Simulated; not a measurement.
# Rh4Sr2, HSE06: a self-consistent calculation at fixed positions

Program: an electronic-structure code (development build), plane waves with its own PAW datasets. The cell is strained, with displaced atoms. It was generated, and needn't be a real material.

## Input

Lengths are in Å, energies in eV and positions fractional. Keys for the starting density, mixing and convergence are left out.

```yaml
crystal:
  lattice:
    - [0.031313, 3.958428, 3.958395]
    - [3.945734, 0.009743, 3.979964]
    - [3.941472, 3.975735, 0.014005]
  atoms:
    - { symbol: Rh, position: [0.638387, 0.661245, 0.584804], spin: 1.0 }
    - { symbol: Rh, position: [0.097859, 0.610471, 0.678375], spin: 1.0 }
    - { symbol: Rh, position: [0.636911, 0.645174, 0.085789], spin: 1.0 }
    - { symbol: Rh, position: [0.598689, 0.161455, 0.665136], spin: 1.0 }
    - { symbol: Sr, position: [0.965063, 0.015912, 0.018766] }
    - { symbol: Sr, position: [0.213445, 0.248496, 0.256671] }
kpoints:
  mp_grid: { grid: [4, 4, 4], shift: [0, 0, 0] }
magnetization:
  spin_polarized: true
scf:
  occupations: { method: fermi_dirac }
hamiltonian:
  pseudopotentials: { kind: paw }
  xc: hse06
basis:
  ecutwfc: 420
```

## Result

- Free energy: -32713.2593 eV per cell, -5452.2099 eV per atom (its zero depends on the PAW datasets)
- Energy extrapolated to zero smearing: -32713.2082 eV per cell
- Valence electrons: 88
- k-points at the start of the run: 36
- Spin: collinear
- Total spin moment of the cell: about 1.3 μB

Electrons near each atom are the smooth valence density's integral over a sphere (radii in Å: Rh 1.40, Sr 1.40). The spheres may overlap, only waves up to 11 Å⁻¹ are summed, and the values aren't ionic charges. The spin moments are the program's own, from other spheres that don't overlap.

| Atom | Electrons | Spin moment, μB |
|---|---|---|
| Rh 1 | 16.18 | 0.01 |
| Rh 2 | 16.26 | 0.45 |
| Rh 3 | 16.26 | 0.43 |
| Rh 4 | 16.21 | 0.31 |
| Sr 5 | 8.13 | -0.01 |
| Sr 6 | 8.13 | -0.01 |

Long-wave Fourier components of the smooth valence density, as its integral over the cell times exp(-iG·r), in electrons:

| h k l | d, Å | Re | Im |
|---|---|---|---|
| 1 1 1 | 4.583 | -16.3 | -9.60 |
| 0 1 0 | 4.568 | -12.3 | 12.3 |
| 0 0 1 | 4.561 | -6.65 | 16.7 |
| 1 0 0 | 4.535 | -9.72 | 16.0 |
| 1 0 1 | 3.962 | 1.06 | -0.70 |
| 1 1 0 | 3.962 | -9.01 | -0.31 |
| 0 1 1 | 3.928 | 1.52 | -2.28 |
| 0 1 -1 | 2.804 | 6.96 | 3.30 |
| 1 2 1 | 2.802 | 10.0 | 7.95 |
| 1 1 2 | 2.799 | 6.43 | -14.1 |
| 2 1 1 | 2.799 | 7.85 | 1.30 |
| 1 -1 0 | 2.780 | 8.60 | -0.53 |
| 1 0 -1 | 2.777 | 8.15 | 1.57 |
| 2 2 1 | 2.393 | 13.7 | -16.2 |

This state isn't known to be the ground state.
